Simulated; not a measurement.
# LaSi2Ru2, r2SCAN: a self-consistent calculation at fixed positions

Program: an electronic-structure code (development build), plane waves with its own PAW datasets. The cell is a slab in vacuum. It was generated, and needn't be a real material.

## Input

Lengths are in Å, energies in eV and positions fractional. Keys for the starting density, mixing and convergence are left out.

```yaml
crystal:
  lattice:
    - [4.361977, 0.0, 0.0]
    - [-0.00244, -4.366471, 0.0]
    - [0.0, 0.0, 20.95371742]
  atoms:
    - { symbol: La, position: [0.308407, 0.328889, 0.5318763] }
    - { symbol: Si, position: [0.809766, 0.792869, 0.59434406] }
    - { symbol: Si, position: [0.793206, 0.768264, 0.48511873] }
    - { symbol: Ru, position: [0.3181, 0.727637, 0.43425898] }
    - { symbol: Ru, position: [0.758039, 0.278959, 0.40565594] }
kpoints:
  mp_grid: { grid: [4, 4, 1], shift: [0.0, 0.5, 0.0] }
magnetization:
  spin_polarized: false
scf:
  occupations: { method: cold, width: 0.1101 }
  lower_state_search: "off"
hamiltonian:
  pseudopotentials: { kind: paw }
  xc: r2scan
efield:
  axis: 3
  dipole_correction: true
basis:
  ecutwfc: 500
```

## Result

- Free energy: -19320.0827 eV per cell, -3864.0165 eV per atom (its zero depends on the PAW datasets)
- Energy extrapolated to zero smearing: -19320.0802 eV per cell
- Valence electrons: 51
- k-points at the start of the run: 8
- Spin: not polarised

Electrons near each atom are the smooth valence density's integral over a sphere (radii in Å: La 1.40, Si 1.40, Ru 1.40). The spheres may overlap, only waves up to 11 Å⁻¹ are summed, and the values aren't ionic charges.

| Atom | Electrons |
|---|---|
| La 1 | 8.25 |
| Si 2 | 3.08 |
| Si 3 | 3.66 |
| Ru 4 | 15.11 |
| Ru 5 | 14.70 |

Long-wave Fourier components of the smooth valence density, as its integral over the cell times exp(-iG·r), in electrons:

| h k l | d, Å | Re | Im |
|---|---|---|---|
| 0 0 1 | 20.954 | -45.2 | -11.2 |
| 0 0 2 | 10.477 | 30.2 | 18.8 |
| 0 0 3 | 6.985 | -11.5 | -20.7 |
| 0 0 4 | 5.238 | -4.63 | 16.6 |
| 0 1 0 | 4.367 | -6.31 | -1.18 |
| 1 0 0 | 4.362 | -5.51 | -0.80 |
| 0 1 1 | 4.275 | 4.03 | 2.10 |
| 0 1 -1 | 4.275 | 7.45 | -1.24 |
| 1 0 1 | 4.270 | 7.74 | 3.86 |
| 1 0 -1 | 4.270 | 2.70 | 0.46 |
| 0 0 5 | 4.191 | 14.3 | -8.43 |
| 0 1 2 | 4.030 | -2.64 | -1.21 |
| 0 1 -2 | 4.030 | -5.77 | 4.04 |
| 1 0 2 | 4.027 | -8.10 | -8.33 |

This state isn't known to be the ground state.
